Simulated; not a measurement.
# La2S4In2F2, a composed functional: a self-consistent calculation at fixed positions

Program: an electronic-structure code (development build), plane waves with its own PAW datasets. The cell is a crystal's, with a point defect. It was generated, and needn't be a real material.

## Input

Lengths are in Å, energies in eV and positions fractional. Keys for the starting density, mixing and convergence are left out.

```yaml
crystal:
  lattice:
    - [4.289489, 0.043355, -0.006959]
    - [0.04319, 4.14015, 0.00842]
    - [-0.021624, 0.026266, 12.886709]
  atoms:
    - { symbol: La, position: [0.218981, 0.225195, 0.104861] }
    - { symbol: La, position: [0.71507, 0.764833, 0.904895] }
    - { symbol: S, position: [0.224933, 0.24081, 0.600855] }
    - { symbol: In, position: [0.749688, 0.743148, 0.389138] }
    - { symbol: S, position: [0.267504, 0.227598, 0.422745] }
    - { symbol: In, position: [0.731847, 0.749107, 0.594757] }
    - { symbol: S, position: [0.256689, 0.217345, 0.787078] }
    - { symbol: S, position: [0.712988, 0.781481, 0.19577] }
    - { symbol: F, position: [0.763297, 0.199833, 0.994244] }
    - { symbol: F, position: [0.234756, 0.74794, 0.025595] }
kpoints:
  mp_grid: { grid: [4, 4, 2], shift: [0.5, 0.0, 0.5] }
magnetization:
  spin_polarized: false
scf:
  occupations: { method: fermi_dirac }
  lower_state_search: "off"
hamiltonian:
  pseudopotentials: { kind: paw }
  xc: { exchange: r2scan, correlation: pbe }
total_charge: -1
basis:
  ecutwfc: 500
```

## Result

- Free energy: -28995.7832 eV per cell, -2899.5783 eV per atom (its zero depends on the PAW datasets)
- Energy extrapolated to zero smearing: -28995.6987 eV per cell
- Valence electrons: 87
- k-points at the start of the run: 16
- Spin: not polarised

Electrons near each atom are the smooth valence density's integral over a sphere (radii in Å: La 1.40, S 1.32, In 1.40, F 0.96). The spheres may overlap, only waves up to 11 Å⁻¹ are summed, and the values aren't ionic charges.

| Atom | Electrons |
|---|---|
| La 1 | 8.28 |
| La 2 | 8.24 |
| S 3 | 5.33 |
| In 4 | 11.43 |
| S 5 | 5.32 |
| In 6 | 11.39 |
| S 7 | 5.28 |
| S 8 | 5.42 |
| F 9 | 6.84 |
| F 10 | 6.83 |

Long-wave Fourier components of the smooth valence density, as its integral over the cell times exp(-iG·r), in electrons:

| h k l | d, Å | Re | Im |
|---|---|---|---|
| 0 0 1 | 12.887 | 3.77 | -1.40 |
| 0 0 2 | 6.443 | 20.0 | -2.85 |
| 0 0 3 | 4.295 | 9.17 | -2.18 |
| 1 0 0 | 4.289 | -1.13 | 11.0 |
| 0 1 0 | 4.139 | 5.32 | 11.5 |
| 1 0 -1 | 4.073 | 0.84 | -6.97 |
| 1 0 1 | 4.065 | 1.87 | -8.73 |
| 0 1 1 | 3.946 | 5.89 | -7.61 |
| 0 1 -1 | 3.936 | 0.44 | -7.56 |
| 1 0 -2 | 3.576 | 10.1 | 4.72 |
| 1 0 2 | 3.565 | -7.64 | 1.46 |
| 0 1 2 | 3.489 | -3.08 | 2.38 |
| 0 1 -2 | 3.476 | 5.47 | 3.14 |
| 0 0 4 | 3.222 | -11.6 | -2.70 |

This state isn't known to be the ground state.
